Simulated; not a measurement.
# H8Br2N4Zn, r2SCAN: a self-consistent calculation at fixed positions

Program: an electronic-structure code (development build), plane waves with its own PAW datasets. The cell is a known structure type with other elements put in, at an estimated volume. It was generated, and needn't be a real material.

## Input

Lengths are in Å, energies in eV and positions fractional. Keys for the starting density, mixing and convergence are left out.

```yaml
crystal:
  lattice:
    - [4.547563, 4.006307, 0.0]
    - [4.547563, -4.006307, 0.0]
    - [1.118711, 0.0, -4.025752]
  atoms:
    - { symbol: H, position: [0.325, 0.999, 0.464] }
    - { symbol: H, position: [0.001, 0.675, 0.536] }
    - { symbol: H, position: [0.675, 0.001, 0.536] }
    - { symbol: H, position: [0.999, 0.325, 0.464] }
    - { symbol: Br, position: [0.2868, 0.2868, 0.0] }
    - { symbol: Br, position: [0.7132, 0.7132, 0.0] }
    - { symbol: "N", position: [0.239, 0.855, 0.619] }
    - { symbol: "N", position: [0.145, 0.761, 0.381] }
    - { symbol: "N", position: [0.761, 0.145, 0.381] }
    - { symbol: "N", position: [0.855, 0.239, 0.619] }
    - { symbol: H, position: [0.384, 0.734, 0.67] }
    - { symbol: H, position: [0.266, 0.616, 0.33] }
    - { symbol: H, position: [0.616, 0.266, 0.33] }
    - { symbol: H, position: [0.734, 0.384, 0.67] }
    - { symbol: Zn, position: [0.0, 0.0, 0.0] }
kpoints:
  mp_grid: { grid: [3, 3, 5], shift: [0.0, 0.0, 0.0] }
magnetization:
  spin_polarized: false
scf:
  occupations: { method: gaussian, width: 0.0846 }
  lower_state_search: "off"
hamiltonian:
  pseudopotentials: { kind: paw }
  xc: r2scan
basis:
  ecutwfc: 500
```

## Result

- Free energy: -10582.6017 eV per cell, -705.5068 eV per atom (its zero depends on the PAW datasets)
- Energy extrapolated to zero smearing: -10582.6017 eV per cell
- Valence electrons: 54
- k-points at the start of the run: 16
- Spin: not polarised

Electrons near each atom are the smooth valence density's integral over a sphere (radii in Å: H 0.66, Br 1.40, N 1.02, Zn 1.40). The spheres may overlap, only waves up to 11 Å⁻¹ are summed, and the values aren't ionic charges.

| Atom | Electrons |
|---|---|
| H 1 | 0.84 |
| H 2 | 0.84 |
| H 3 | 0.84 |
| H 4 | 0.84 |
| Br 5 | 6.17 |
| Br 6 | 6.17 |
| N 7 | 5.33 |
| N 8 | 5.33 |
| N 9 | 5.33 |
| N 10 | 5.33 |
| H 11 | 0.83 |
| H 12 | 0.83 |
| H 13 | 0.83 |
| H 14 | 0.83 |
| Zn 15 | 11.33 |

Long-wave Fourier components of the smooth valence density, as its integral over the cell times exp(-iG·r), in electrons:

| h k l | d, Å | Re | Im |
|---|---|---|---|
| 0 1 0 | 5.913 | 13.8 | 0.00 |
| 1 0 0 | 5.913 | 13.8 | 0.00 |
| 1 1 0 | 4.381 | 16.0 | 0.00 |
| 0 0 1 | 4.026 | 2.81 | 0.00 |
| 1 -1 0 | 4.006 | 3.37 | 0.00 |
| 0 1 1 | 3.648 | 3.99 | 0.00 |
| 1 0 1 | 3.648 | 3.99 | 0.00 |
| 1 1 1 | 3.462 | 0.49 | 0.00 |
| 0 1 -1 | 3.079 | 3.15 | 0.00 |
| 1 0 -1 | 3.079 | 3.15 | 0.00 |
| 0 2 0 | 2.957 | -5.47 | 0.00 |
| 2 0 0 | 2.957 | -5.47 | 0.00 |
| 1 -1 1 | 2.840 | 21.8 | 0.00 |
| 1 -1 -1 | 2.840 | 21.8 | 0.00 |

This state isn't known to be the ground state.
